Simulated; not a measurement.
# Hg4Mo2, LDA: a self-consistent calculation at fixed positions

Program: an electronic-structure code (development build), plane waves with its own PAW datasets. The cell is a known structure type with other elements put in, at an estimated volume. It was generated, and needn't be a real material.

## Input

Lengths are in Å, energies in eV and positions fractional. Keys for the starting density, mixing and convergence are left out.

```yaml
crystal:
  lattice:
    - [-2.26993, 3.54107248, 3.89761761]
    - [4.53985999, 0.0, 0.0]
    - [2.26993, 3.54107248, -3.89761761]
  atoms:
    - { symbol: Hg, position: [0.215, 0.16, 0.895] }
    - { symbol: Hg, position: [0.605, 0.16, 0.285] }
    - { symbol: Hg, position: [0.785, 0.84, 0.105] }
    - { symbol: Hg, position: [0.395, 0.84, 0.715] }
    - { symbol: Mo, position: [0.8, 0.55, 0.7], spin: 2, spin_axis: [0.99452, 0.10181, -0.02382] }
    - { symbol: Mo, position: [0.2, 0.45, 0.3], spin: 2, spin_axis: [-0.87901, 0.34824, 0.32568] }
kpoints:
  mp_grid: { grid: [4, 5, 4], shift: [0.5, 0.0, 0.5] }
magnetization:
  noncollinear: true
  spin_orbit: false
scf:
  occupations: { method: fermi_dirac, width: 0.0655 }
hamiltonian:
  pseudopotentials: { kind: paw }
  xc: lda
basis:
  ecutwfc: 420
```

## Result

- Free energy: -63769.0767 eV per cell, -10628.1794 eV per atom (its zero depends on the PAW datasets)
- Energy extrapolated to zero smearing: -63769.0400 eV per cell
- Valence electrons: 108
- k-points at the start of the run: 26
- Spin: spinor wavefunctions
- Total spin moment of the cell: about (0.0, 0.0, 0.0) μB

Electrons near each atom are the smooth valence density's integral over a sphere (radii in Å: Hg 1.40, Mo 1.40). The spheres may overlap, only waves up to 11 Å⁻¹ are summed, and the values aren't ionic charges. The spin moments are the program's own, under a smooth weight round each atom that overlaps its neighbours', so an atom can show some of a neighbour's spin and they needn't add up to the total.

| Atom | Electrons | Spin moment (x, y, z), μB |
|---|---|---|
| Hg 1 | 18.81 | -0.01, 0.00, 0.00 |
| Hg 2 | 18.81 | -0.01, 0.00, 0.00 |
| Hg 3 | 18.81 | 0.01, 0.00, 0.00 |
| Hg 4 | 18.81 | 0.01, 0.00, 0.00 |
| Mo 5 | 12.15 | 1.35, -0.17, -0.25 |
| Mo 6 | 12.15 | -1.35, 0.18, 0.25 |

Long-wave Fourier components of the smooth valence density, as its integral over the cell times exp(-iG·r), in electrons:

| h k l | d, Å | Re | Im |
|---|---|---|---|
| 0 0 1 | 5.242 | 12.3 | 0.00 |
| 1 0 0 | 5.242 | -12.3 | 0.00 |
| 0 1 0 | 3.923 | 13.8 | 0.00 |
| 1 -1 -1 | 3.923 | 13.8 | 0.00 |
| 1 0 -1 | 3.898 | -9.87 | 0.00 |
| 1 0 1 | 3.541 | 25.6 | 0.00 |
| 0 1 -1 | 2.729 | 22.1 | 0.00 |
| 1 1 0 | 2.729 | -22.1 | 0.00 |
| 1 -1 -2 | 2.729 | 22.1 | 0.00 |
| 2 -1 -1 | 2.729 | -22.1 | 0.00 |
| 0 1 2 | 2.629 | 30.6 | 0.00 |
| 1 1 1 | 2.629 | 30.6 | 0.00 |
| 1 -1 1 | 2.629 | 30.6 | 0.00 |
| 2 -1 0 | 2.629 | 30.6 | 0.00 |

This state isn't known to be the ground state.
